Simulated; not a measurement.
# Tm2Te2, PBE: a self-consistent calculation at fixed positions

Program: an electronic-structure code (development build), plane waves with its own PAW datasets. The cell is a known structure type with other elements put in, at an estimated volume. It was generated, and needn't be a real material.

## Input

Lengths are in Å, energies in eV and positions fractional. Keys for the starting density, mixing and convergence are left out.

```yaml
crystal:
  lattice:
    - [6.35388537, 3.17694269, 3.17694269]
    - [3.17694269, 6.35388537, 3.17694269]
    - [3.17694269, 3.17694269, 6.35388537]
  atoms:
    - { symbol: Tm, position: [0.0, 0.0, 0.0], spin: 1.0 }
    - { symbol: Tm, position: [0.5, 0.5, 0.5], spin: 1.0 }
    - { symbol: Te, position: [0.25, 0.25, 0.25] }
    - { symbol: Te, position: [0.75, 0.75, 0.75] }
kpoints:
  mp_grid: { grid: [5, 5, 5], shift: [0.5, 0.5, 0.5] }
magnetization:
  spin_polarized: true
scf:
  occupations: { method: fermi_dirac }
hamiltonian:
  pseudopotentials: { kind: paw }
  xc: pbe
basis:
  ecutwfc: 420
```

## Result

- Free energy: -39789.4104 eV per cell, -9947.3526 eV per atom (its zero depends on the PAW datasets)
- Energy extrapolated to zero smearing: -39789.1917 eV per cell
- Valence electrons: 78
- k-points at the start of the run: 19
- Spin: collinear
- Total spin moment of the cell: about 2.2 μB

Electrons near each atom are the smooth valence density's integral over a sphere (radii in Å: Tm 1.40, Te 1.40). The spheres may overlap, only waves up to 11 Å⁻¹ are summed, and the values aren't ionic charges. The spin moments are the program's own, from other spheres that don't overlap.

| Atom | Electrons | Spin moment, μB |
|---|---|---|
| Tm 1 | 20.83 | 1.15 |
| Tm 2 | 20.83 | 1.15 |
| Te 3 | 14.27 | 0.00 |
| Te 4 | 14.27 | 0.00 |

Long-wave Fourier components of the smooth valence density, as its integral over the cell times exp(-iG·r), in electrons:

| h k l | d, Å | Re | Im |
|---|---|---|---|
| 2 2 2 | 3.668 | 12.8 | 0.00 |
| 0 1 1 | 3.668 | 12.8 | 0.00 |
| 1 1 0 | 3.668 | 12.8 | 0.00 |
| 1 0 1 | 3.668 | 12.8 | 0.00 |
| 2 1 1 | 3.177 | 52.3 | 0.00 |
| 1 1 2 | 3.177 | 52.3 | 0.00 |
| 1 2 1 | 3.177 | 52.3 | 0.00 |
| 3 3 2 | 2.246 | 39.8 | 0.00 |
| 3 2 3 | 2.246 | 39.8 | 0.00 |
| 2 3 3 | 2.246 | 39.8 | 0.00 |
| 1 0 -1 | 2.246 | 39.9 | 0.00 |
| 1 -1 0 | 2.246 | 39.9 | 0.00 |
| 0 1 -1 | 2.246 | 39.9 | 0.00 |
| 3 3 4 | 1.916 | 11.3 | 0.00 |

This state isn't known to be the ground state. An open f shell has many self-consistent states, and a run often ends in a higher one.
